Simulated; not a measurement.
# CeSe2Ni2, r2SCAN: a self-consistent calculation at fixed positions

Program: an electronic-structure code (development build), plane waves with its own PAW datasets. The cell is a known structure type with other elements put in, at an estimated volume. It was generated, and needn't be a real material.

## Input

Lengths are in Å, energies in eV and positions fractional. Keys for the starting density, mixing and convergence are left out.

```yaml
crystal:
  lattice:
    - [0.0, 4.472, 0.0]
    - [4.472, 0.0, 0.0]
    - [2.236, 2.236, -5.111145]
  atoms:
    - { symbol: Ce, position: [0.0, 0.0, 0.0] }
    - { symbol: Se, position: [0.371, 0.371, 0.258] }
    - { symbol: Se, position: [0.629, 0.629, 0.742] }
    - { symbol: Ni, position: [0.75, 0.25, 0.5] }
    - { symbol: Ni, position: [0.25, 0.75, 0.5] }
kpoints:
  mp_grid: { grid: [5, 5, 4], shift: [0.0, 0.0, 0.0] }
magnetization:
  spin_polarized: false
scf:
  occupations: { method: gaussian, width: 0.1145 }
  lower_state_search: "off"
hamiltonian:
  pseudopotentials: { kind: paw }
  xc: r2scan
basis:
  ecutwfc: 500
```

## Result

- Free energy: -29238.8420 eV per cell, -5847.7684 eV per atom (its zero depends on the PAW datasets)
- Energy extrapolated to zero smearing: -29238.8102 eV per cell
- Valence electrons: 80
- k-points at the start of the run: 33
- Spin: not polarised

Electrons near each atom are the smooth valence density's integral over a sphere (radii in Å: Ce 1.40, Se 1.40, Ni 1.38). The spheres may overlap, only waves up to 11 Å⁻¹ are summed, and the values aren't ionic charges.

| Atom | Electrons |
|---|---|
| Ce 1 | 9.12 |
| Se 2 | 15.11 |
| Se 3 | 15.11 |
| Ni 4 | 17.48 |
| Ni 5 | 17.48 |

Long-wave Fourier components of the smooth valence density, as its integral over the cell times exp(-iG·r), in electrons:

| h k l | d, Å | Re | Im |
|---|---|---|---|
| 0 0 1 | 5.111 | -25.7 | 0.00 |
| 0 1 0 | 4.097 | -10.8 | 0.00 |
| 0 1 1 | 4.097 | -10.8 | 0.00 |
| 1 0 0 | 4.097 | -10.8 | 0.00 |
| 1 0 1 | 4.097 | -10.8 | 0.00 |
| 1 1 1 | 3.162 | -0.60 | 0.00 |
| 1 -1 0 | 3.162 | -0.61 | 0.00 |
| 0 1 -1 | 2.710 | 19.1 | 0.00 |
| 1 0 -1 | 2.710 | 19.1 | 0.00 |
| 0 1 2 | 2.710 | 19.1 | 0.00 |
| 1 0 2 | 2.710 | 19.1 | 0.00 |
| 1 1 0 | 2.689 | 28.5 | 0.00 |
| 1 -1 1 | 2.689 | 28.5 | 0.00 |
| 1 -1 -1 | 2.689 | 28.5 | 0.00 |

This state isn't known to be the ground state.
